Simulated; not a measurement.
# KO, PBEsol: a self-consistent calculation at fixed positions

Program: an electronic-structure code (development build), plane waves with its own PAW datasets. The cell is a known structure type with other elements put in, at an estimated volume. It was generated, and needn't be a real material.

## Input

Lengths are in Å, energies in eV and positions fractional. Keys for the starting density, mixing and convergence are left out.

```yaml
crystal:
  lattice:
    - [0.0, 2.594014, 2.594014]
    - [2.594014, 0.0, 2.594014]
    - [2.594014, 2.594014, 0.0]
  atoms:
    - { symbol: K, position: [0.0, 0.0, 0.0] }
    - { symbol: O, position: [0.5, 0.5, 0.5] }
kpoints:
  mp_grid: { grid: [6, 6, 6], shift: [0.0, 0.0, 0.0] }
magnetization:
  spin_polarized: false
scf:
  occupations: { method: fermi_dirac }
  lower_state_search: "off"
hamiltonian:
  pseudopotentials: { kind: paw }
  xc: pbesol
basis:
  ecutwfc: 420
```

## Result

- Free energy: -2075.2045 eV per cell, -1037.6023 eV per atom (its zero depends on the PAW datasets)
- Energy extrapolated to zero smearing: -2075.1154 eV per cell
- Valence electrons: 15
- k-points at the start of the run: 16
- Spin: not polarised

Electrons near each atom are the smooth valence density's integral over a sphere (radii in Å: K 1.40, O 0.95). The spheres may overlap, only waves up to 11 Å⁻¹ are summed, and the values aren't ionic charges.

| Atom | Electrons |
|---|---|
| K 1 | 7.96 |
| O 2 | 5.37 |

Long-wave Fourier components of the smooth valence density, as the integral over the cell of the density times exp(-iG·r), in electrons:

| h k l | d, Å | Re | Im |
|---|---|---|---|
| 0 0 1 | 2.995 | 0.62 | 0.00 |
| 0 1 0 | 2.995 | 0.62 | 0.00 |
| 1 0 0 | 2.995 | 0.62 | 0.00 |
| 1 1 1 | 2.995 | 0.62 | 0.00 |
| 0 1 1 | 2.594 | 8.33 | 0.00 |
| 1 0 1 | 2.594 | 8.33 | 0.00 |
| 1 1 0 | 2.594 | 8.33 | 0.00 |
| 0 1 -1 | 1.834 | 4.99 | 0.00 |
| 1 0 -1 | 1.834 | 4.99 | 0.00 |
| 1 1 2 | 1.834 | 4.99 | 0.00 |
| 1 2 1 | 1.834 | 4.99 | 0.00 |
| 1 -1 0 | 1.834 | 4.99 | 0.00 |
| 2 1 1 | 1.834 | 4.99 | 0.00 |
| 1 2 2 | 1.564 | -0.31 | 0.00 |

This state isn't known to be the ground state.
